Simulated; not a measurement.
# B, PBEsol: a self-consistent calculation at fixed positions

Program: an electronic-structure code (development build), plane waves with its own PAW datasets. The system is an isolated atom, molecule or cluster in a periodic box.

## Input

Lengths are in Å, energies in eV and positions fractional. Keys for the starting density, mixing and convergence are left out.

```yaml
crystal:
  lattice:
    - [9.132208, 0.0, 0.0]
    - [0.0, 11.825832, 0.0]
    - [0.0, 0.0, 11.371094]
  atoms:
    - { symbol: B, position: [0.745654, 0.470069, 0.749624] }
kpoints:
  mp_grid: { grid: [1, 1, 1], shift: [0.0, 0.0, 0.0] }
magnetization:
  spin_polarized: false
scf:
  occupations: { method: fermi_dirac, width: 0.0114 }
  lower_state_search: "off"
hamiltonian:
  pseudopotentials: { kind: paw }
  xc: pbesol
basis:
  ecutwfc: 420
```

## Result

- Free energy: -145.6062 eV per cell, -145.6062 eV per atom (its zero depends on the PAW datasets)
- Energy extrapolated to zero smearing: -145.5908 eV per cell
- Valence electrons: 3
- k-points at the start of the run: 1
- Spin: not polarised

Electrons near each atom are the smooth valence density's integral over a sphere (radii in Å: B 1.15). The spheres may overlap, only waves up to 11 Å⁻¹ are summed, and the values aren't ionic charges.

| Atom | Electrons |
|---|---|
| B 1 | 1.87 |

Long-wave Fourier components of the smooth valence density, as its integral over the cell times exp(-iG·r), in electrons:

| h k l | d, Å | Re | Im |
|---|---|---|---|
| 0 1 0 | 11.826 | -2.75 | -0.52 |
| 0 0 1 | 11.371 | -0.01 | 2.78 |
| 1 0 0 | 9.132 | -0.07 | 2.67 |
| 0 1 1 | 8.197 | 0.49 | -2.55 |
| 0 1 -1 | 8.197 | -0.48 | 2.55 |
| 1 1 0 | 7.228 | 0.53 | -2.44 |
| 1 -1 0 | 7.228 | -0.40 | -2.47 |
| 1 0 1 | 7.120 | -2.49 | -0.07 |
| 1 0 -1 | 7.120 | 2.49 | 0.06 |
| 1 1 1 | 6.100 | 2.27 | 0.50 |
| 1 1 -1 | 6.100 | -2.27 | -0.49 |
| 1 -1 1 | 6.100 | 2.30 | -0.37 |
| 1 -1 -1 | 6.100 | -2.30 | 0.38 |
| 0 2 0 | 5.913 | 2.13 | 0.84 |

This state isn't known to be the ground state.
